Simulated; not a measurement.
# Ir2O6Ca2, LDA: a self-consistent calculation at fixed positions

Program: an electronic-structure code (development build), plane waves with its own PAW datasets. The cell is a known structure type with other elements put in, at an estimated volume. It was generated, and needn't be a real material.

## Input

Lengths are in Å, energies in eV and positions fractional. Keys for the starting density, mixing and convergence are left out.

```yaml
crystal:
  lattice:
    - [3.93390274, 0.0, 0.0]
    - [0.0, 3.93390274, 0.0]
    - [0.0, 0.0, 7.86780548]
  atoms:
    - { symbol: Ir, position: [0.0, 0.0, 0.0], spin: 5.0 }
    - { symbol: Ir, position: [0.0, 0.0, 0.5], spin: -5.0 }
    - { symbol: O, position: [0.5, 0.0, 0.0] }
    - { symbol: O, position: [0.5, 0.0, 0.5] }
    - { symbol: O, position: [0.0, 0.5, 0.0] }
    - { symbol: O, position: [0.0, 0.5, 0.5] }
    - { symbol: O, position: [0.0, 0.0, 0.25] }
    - { symbol: O, position: [0.0, 0.0, 0.75] }
    - { symbol: Ca, position: [0.5, 0.5, 0.25] }
    - { symbol: Ca, position: [0.5, 0.5, 0.75] }
kpoints:
  mp_grid: { grid: [5, 5, 3], shift: [0.5, 0.5, 0.0] }
magnetization:
  spin_polarized: true
scf:
  occupations: { method: fermi_dirac }
hamiltonian:
  pseudopotentials: { kind: paw }
  xc: lda
basis:
  ecutwfc: 420
```

## Result

- Free energy: -30203.3970 eV per cell, -3020.3397 eV per atom (its zero depends on the PAW datasets)
- Energy extrapolated to zero smearing: -30203.2685 eV per cell
- Valence electrons: 90
- k-points at the start of the run: 12
- Spin: collinear, with every site's spin moment under 0.01 μB

Electrons near each atom are the smooth valence density's integral over a sphere (radii in Å: Ir 1.40, O 0.95, Ca 1.40). The spheres may overlap, only waves up to 11 Å⁻¹ are summed, and the values aren't ionic charges.

| Atom | Electrons |
|---|---|
| Ir 1 | 16.69 |
| Ir 2 | 16.69 |
| O 3 | 5.72 |
| O 4 | 5.72 |
| O 5 | 5.72 |
| O 6 | 5.72 |
| O 7 | 5.72 |
| O 8 | 5.72 |
| Ca 9 | 8.33 |
| Ca 10 | 8.33 |

Long-wave Fourier components of the smooth valence density, as its integral over the cell times exp(-iG·r), in electrons:

| h k l | d, Å | Re | Im |
|---|---|---|---|
| 0 0 2 | 3.934 | 20.7 | 0.00 |
| 0 1 0 | 3.934 | 20.7 | 0.00 |
| 1 0 0 | 3.934 | 20.7 | 0.00 |
| 0 1 2 | 2.782 | 20.0 | 0.00 |
| 0 1 -2 | 2.782 | 20.0 | 0.00 |
| 1 0 2 | 2.782 | 20.0 | 0.00 |
| 1 0 -2 | 2.782 | 20.0 | 0.00 |
| 1 1 0 | 2.782 | 20.0 | 0.00 |
| 1 -1 0 | 2.782 | 20.0 | 0.00 |
| 1 1 2 | 2.271 | -15.4 | 0.00 |
| 1 1 -2 | 2.271 | -15.4 | 0.00 |
| 1 -1 2 | 2.271 | -15.4 | 0.00 |
| 1 -1 -2 | 2.271 | -15.4 | 0.00 |
| 0 0 4 | 1.967 | 35.3 | 0.00 |

This state isn't known to be the ground state.
